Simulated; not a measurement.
# Fe4As4S4, PBE: a self-consistent calculation at fixed positions

Program: an electronic-structure code (development build), plane waves with its own PAW datasets. The cell is strained, with displaced atoms. It was generated, and needn't be a real material.

## Input

Lengths are in Å, energies in eV and positions fractional. Keys for the starting density, mixing and convergence are left out.

```yaml
crystal:
  lattice:
    - [-4.733974, 0.003651, 3.160278]
    - [-0.010767, -5.803048, -0.022375]
    - [4.75998, 0.021774, 3.198801]
  atoms:
    - { symbol: Fe, position: [0.253565, 0.985324, 0.266993] }
    - { symbol: Fe, position: [0.695643, 0.010459, 0.709011] }
    - { symbol: Fe, position: [0.695818, 0.492917, 0.208141] }
    - { symbol: Fe, position: [0.276667, 0.479702, 0.771043] }
    - { symbol: As, position: [0.854413, 0.847693, 0.106226] }
    - { symbol: As, position: [0.148536, 0.139429, 0.876827] }
    - { symbol: As, position: [0.127543, 0.342039, 0.310799] }
    - { symbol: As, position: [0.876274, 0.633188, 0.651655] }
    - { symbol: S, position: [0.329521, 0.847895, 0.635296] }
    - { symbol: S, position: [0.660012, 0.137016, 0.313727] }
    - { symbol: S, position: [0.664323, 0.399316, 0.851976] }
    - { symbol: S, position: [0.297904, 0.592047, 0.199521] }
kpoints:
  mp_grid: { grid: [4, 3, 4], shift: [0.0, 0.5, 0.0] }
magnetization:
  spin_polarized: false
scf:
  occupations: { method: fermi_dirac }
  lower_state_search: "off"
hamiltonian:
  pseudopotentials: { kind: paw }
  xc: pbe
basis:
  ecutwfc: 420
```

## Result

- Free energy: -40956.5067 eV per cell, -3413.0422 eV per atom (its zero depends on the PAW datasets)
- Energy extrapolated to zero smearing: -40956.4456 eV per cell
- Valence electrons: 148
- k-points at the start of the run: 26
- Spin: not polarised

Electrons near each atom are the smooth valence density's integral over a sphere (radii in Å: Fe 1.40, As 1.40, S 1.32). The spheres may overlap, only waves up to 11 Å⁻¹ are summed, and the values aren't ionic charges.

| Atom | Electrons |
|---|---|
| Fe 1 | 16.61 |
| Fe 2 | 16.18 |
| Fe 3 | 16.51 |
| Fe 4 | 16.35 |
| As 5 | 14.30 |
| As 6 | 14.24 |
| As 7 | 14.68 |
| As 8 | 14.19 |
| S 9 | 5.57 |
| S 10 | 5.46 |
| S 11 | 5.75 |
| S 12 | 5.76 |

Long-wave Fourier components of the smooth valence density, as its integral over the cell times exp(-iG·r), in electrons:

| h k l | d, Å | Re | Im |
|---|---|---|---|
| 0 1 0 | 5.803 | -1.86 | -2.68 |
| 0 0 1 | 5.303 | 6.85 | -1.84 |
| 1 0 0 | 5.263 | 13.2 | -2.37 |
| 1 0 -1 | 4.747 | 6.30 | 2.92 |
| 0 1 -1 | 3.932 | 4.69 | -2.06 |
| 1 -1 0 | 3.907 | 18.7 | -2.43 |
| 0 1 1 | 3.898 | 0.73 | -2.16 |
| 1 1 0 | 3.890 | -17.5 | -0.14 |
| 1 1 -1 | 3.681 | 37.7 | 5.34 |
| 1 -1 -1 | 3.667 | 43.1 | 0.63 |
| 1 0 1 | 3.179 | -0.07 | -1.83 |
| 0 2 0 | 2.901 | 34.9 | 3.31 |
| 1 0 -2 | 2.842 | -30.6 | 7.00 |
| 2 0 -1 | 2.824 | 4.00 | -3.71 |

This state isn't known to be the ground state.
